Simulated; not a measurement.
# In2Ni3S2, a composed functional: a self-consistent calculation at fixed positions

Program: an electronic-structure code (development build), plane waves with its own PAW datasets. The cell is a known structure type with other elements put in, at an estimated volume. It was generated, and needn't be a real material.

## Input

Lengths are in Å, energies in eV and positions fractional. Keys for the starting density, mixing and convergence are left out.

```yaml
crystal:
  lattice:
    - [2.73578398, -1.57950364, -4.4675123]
    - [0.0, 3.15901638, -4.4675123]
    - [2.73578398, 1.57950364, 4.4675123]
  atoms:
    - { symbol: In, position: [0.0, 0.0, 0.0] }
    - { symbol: In, position: [0.5, 0.5, 0.5] }
    - { symbol: Ni, position: [0.5, 0.0, 0.5] }
    - { symbol: Ni, position: [0.0, 0.5, 0.5] }
    - { symbol: Ni, position: [0.0, 0.0, 0.5] }
    - { symbol: S, position: [0.285, 0.285, 0.855] }
    - { symbol: S, position: [0.715, 0.715, 0.145] }
kpoints:
  mp_grid: { grid: [4, 4, 4], shift: [0.0, 0.0, 0.0] }
magnetization:
  spin_polarized: false
scf:
  occupations: { method: fermi_dirac }
  lower_state_search: "off"
hamiltonian:
  pseudopotentials: { kind: paw }
  xc: { exchange: rpw86, correlation: pbe }
basis:
  ecutwfc: 420
```

## Result

- Free energy: -30728.3723 eV per cell, -4389.7675 eV per atom (its zero depends on the PAW datasets)
- Energy extrapolated to zero smearing: -30728.3151 eV per cell
- Valence electrons: 92
- k-points at the start of the run: 13
- Spin: not polarised

Electrons near each atom are the smooth valence density's integral over a sphere (radii in Å: In 1.40, Ni 1.38, S 1.32). The spheres may overlap, only waves up to 11 Å⁻¹ are summed, and the values aren't ionic charges.

| Atom | Electrons |
|---|---|
| In 1 | 11.45 |
| In 2 | 11.49 |
| Ni 3 | 17.88 |
| Ni 4 | 17.88 |
| Ni 5 | 17.88 |
| S 6 | 5.45 |
| S 7 | 5.45 |

Long-wave Fourier components of the smooth valence density, as its integral over the cell times exp(-iG·r), in electrons:

| h k l | d, Å | Re | Im |
|---|---|---|---|
| 0 0 1 | 4.468 | -42.1 | 0.00 |
| 0 1 0 | 4.468 | 13.9 | 0.00 |
| 1 0 0 | 4.468 | 13.9 | 0.00 |
| 1 1 -1 | 4.468 | 13.9 | 0.00 |
| 0 1 -1 | 3.869 | -3.48 | 0.00 |
| 1 0 -1 | 3.869 | -3.48 | 0.00 |
| 1 1 0 | 3.869 | -3.48 | 0.00 |
| 1 0 1 | 2.736 | 3.59 | 0.00 |
| 1 1 -2 | 2.736 | 3.59 | 0.00 |
| 0 1 1 | 2.736 | 3.59 | 0.00 |
| 1 2 -1 | 2.736 | 5.19 | 0.00 |
| 1 -1 0 | 2.736 | 5.19 | 0.00 |
| 2 1 -1 | 2.736 | 5.19 | 0.00 |
| 0 1 -2 | 2.333 | 8.98 | 0.00 |

This state isn't known to be the ground state.
